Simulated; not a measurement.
# Zn4Tb2, PBE: a self-consistent calculation at fixed positions

Program: an electronic-structure code (development build), plane waves with its own PAW datasets. The cell is strained, with displaced atoms. It was generated, and needn't be a real material.

## Input

Lengths are in Å, energies in eV and positions fractional. Keys for the starting density, mixing and convergence are left out.

```yaml
crystal:
  lattice:
    - [-2.383114, 3.725289, 3.867376]
    - [4.538451, -0.06884, -0.07001]
    - [2.273702, 3.628596, -3.841192]
  atoms:
    - { symbol: Zn, position: [0.193454, 0.143164, 0.899403] }
    - { symbol: Zn, position: [0.599927, 0.183085, 0.298166] }
    - { symbol: Zn, position: [0.796472, 0.812352, 0.099369] }
    - { symbol: Zn, position: [0.389163, 0.837889, 0.699995] }
    - { symbol: Tb, position: [0.78882, 0.549083, 0.669852] }
    - { symbol: Tb, position: [0.234229, 0.473655, 0.2992] }
kpoints:
  mp_grid: { grid: [4, 5, 4], shift: [0.5, 0.5, 0.5] }
magnetization:
  spin_polarized: false
scf:
  occupations: { method: fermi_dirac }
  lower_state_search: "off"
hamiltonian:
  pseudopotentials: { kind: paw }
  xc: pbe
basis:
  ecutwfc: 420
```

## Result

- Free energy: -33155.4724 eV per cell, -5525.9121 eV per atom (its zero depends on the PAW datasets)
- Energy extrapolated to zero smearing: -33154.6344 eV per cell
- Valence electrons: 86
- k-points at the start of the run: 40
- Spin: not polarised

Electrons near each atom are the smooth valence density's integral over a sphere (radii in Å: Zn 1.40, Tb 1.40). The spheres may overlap, only waves up to 11 Å⁻¹ are summed, and the values aren't ionic charges.

| Atom | Electrons |
|---|---|
| Zn 1 | 11.28 |
| Zn 2 | 11.35 |
| Zn 3 | 11.32 |
| Zn 4 | 11.28 |
| Tb 5 | 16.84 |
| Tb 6 | 16.85 |

Long-wave Fourier components of the smooth valence density, as the integral over the cell of the density times exp(-iG·r), in electrons:

| h k l | d, Å | Re | Im |
|---|---|---|---|
| 1 0 0 | 5.313 | -4.61 | -0.75 |
| 0 0 1 | 5.279 | -1.71 | -1.19 |
| 1 -1 -1 | 3.953 | -0.37 | 2.36 |
| 1 -1 0 | 3.912 | 3.06 | -3.79 |
| 0 1 0 | 3.848 | -8.06 | 2.67 |
| 1 0 -1 | 3.818 | 10.3 | -4.24 |
| 0 1 1 | 3.809 | 3.20 | 3.75 |
| 1 0 1 | 3.676 | 4.78 | 0.52 |
| 2 -1 -1 | 2.774 | -19.5 | 2.29 |
| 2 -1 0 | 2.732 | 38.6 | 0.37 |
| 1 -1 -2 | 2.727 | 24.0 | -2.34 |
| 0 1 -1 | 2.692 | 22.1 | -3.15 |
| 1 -1 1 | 2.688 | 31.4 | 0.12 |
| 1 1 0 | 2.667 | -15.7 | -0.64 |

This state isn't known to be the ground state. Spin polarisation was switched off, and a magnetic state may lie much lower.
